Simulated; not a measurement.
# NCH3, a composed functional: a self-consistent calculation at fixed positions

Program: an electronic-structure code (development build), plane waves with its own PAW datasets. The system is an isolated atom, molecule or cluster in a periodic box.

## Input

Lengths are in Å, energies in eV and positions fractional. Keys for the starting density, mixing and convergence are left out.

```yaml
crystal:
  lattice:
    - [13.623544, 0.0, 0.0]
    - [0.0, 12.765408, 0.0]
    - [0.0, 0.0, 12.071088]
  atoms:
    - { symbol: "N", position: [0.530001704, 0.57089401, 0.529190376] }
    - { symbol: C, position: [0.473491059, 0.505341408, 0.480485772] }
    - { symbol: H, position: [0.597923036, 0.561760382, 0.546212127] }
    - { symbol: H, position: [0.505042784, 0.42910599, 0.461113182] }
    - { symbol: H, position: [0.402076964, 0.527727828, 0.453787873] }
kpoints:
  mp_grid: { grid: [1, 1, 1], shift: [0.0, 0.0, 0.0] }
magnetization:
  spin_polarized: false
scf:
  occupations: { method: fermi_dirac }
  lower_state_search: "off"
hamiltonian:
  pseudopotentials: { kind: paw }
  xc: { exchange: { slater: 0.6, rpw86: 0.4 }, correlation: pbe }
basis:
  ecutwfc: 420
```

## Result

- Free energy: -665.3917 eV per cell, -133.0783 eV per atom (its zero depends on the PAW datasets)
- Energy extrapolated to zero smearing: -665.3917 eV per cell
- Valence electrons: 12
- k-points at the start of the run: 1
- Spin: not polarised

Electrons near each atom are the smooth valence density's integral over a sphere (radii in Å: N 1.02, C 1.06, H 0.66). The spheres may overlap, only waves up to 11 Å⁻¹ are summed, and the values aren't ionic charges.

| Atom | Electrons |
|---|---|
| N 1 | 5.41 |
| C 2 | 4.75 |
| H 3 | 1.07 |
| H 4 | 0.87 |
| H 5 | 0.89 |

Long-wave Fourier components of the smooth valence density, as its integral over the cell times exp(-iG·r), in electrons:

| h k l | d, Å | Re | Im |
|---|---|---|---|
| 1 0 0 | 13.623 | -11.3 | 0.28 |
| 0 1 0 | 12.765 | -11.0 | 2.48 |
| 0 0 1 | 12.071 | -11.4 | 0.24 |
| 1 1 0 | 9.315 | 9.84 | -2.47 |
| 1 -1 0 | 9.315 | 10.8 | 2.16 |
| 1 0 1 | 9.035 | 10.2 | -0.50 |
| 1 0 -1 | 9.035 | 11.2 | -0.03 |
| 0 1 1 | 8.771 | 9.89 | -2.50 |
| 0 1 -1 | 8.771 | 11.0 | -2.21 |
| 1 1 1 | 7.375 | -8.40 | 2.35 |
| 1 1 -1 | 7.375 | -10.3 | 2.34 |
| 1 -1 1 | 7.375 | -10.3 | -1.77 |
| 1 -1 -1 | 7.375 | -10.2 | -2.33 |
| 2 0 0 | 6.812 | 9.37 | -0.56 |

This state isn't known to be the ground state.
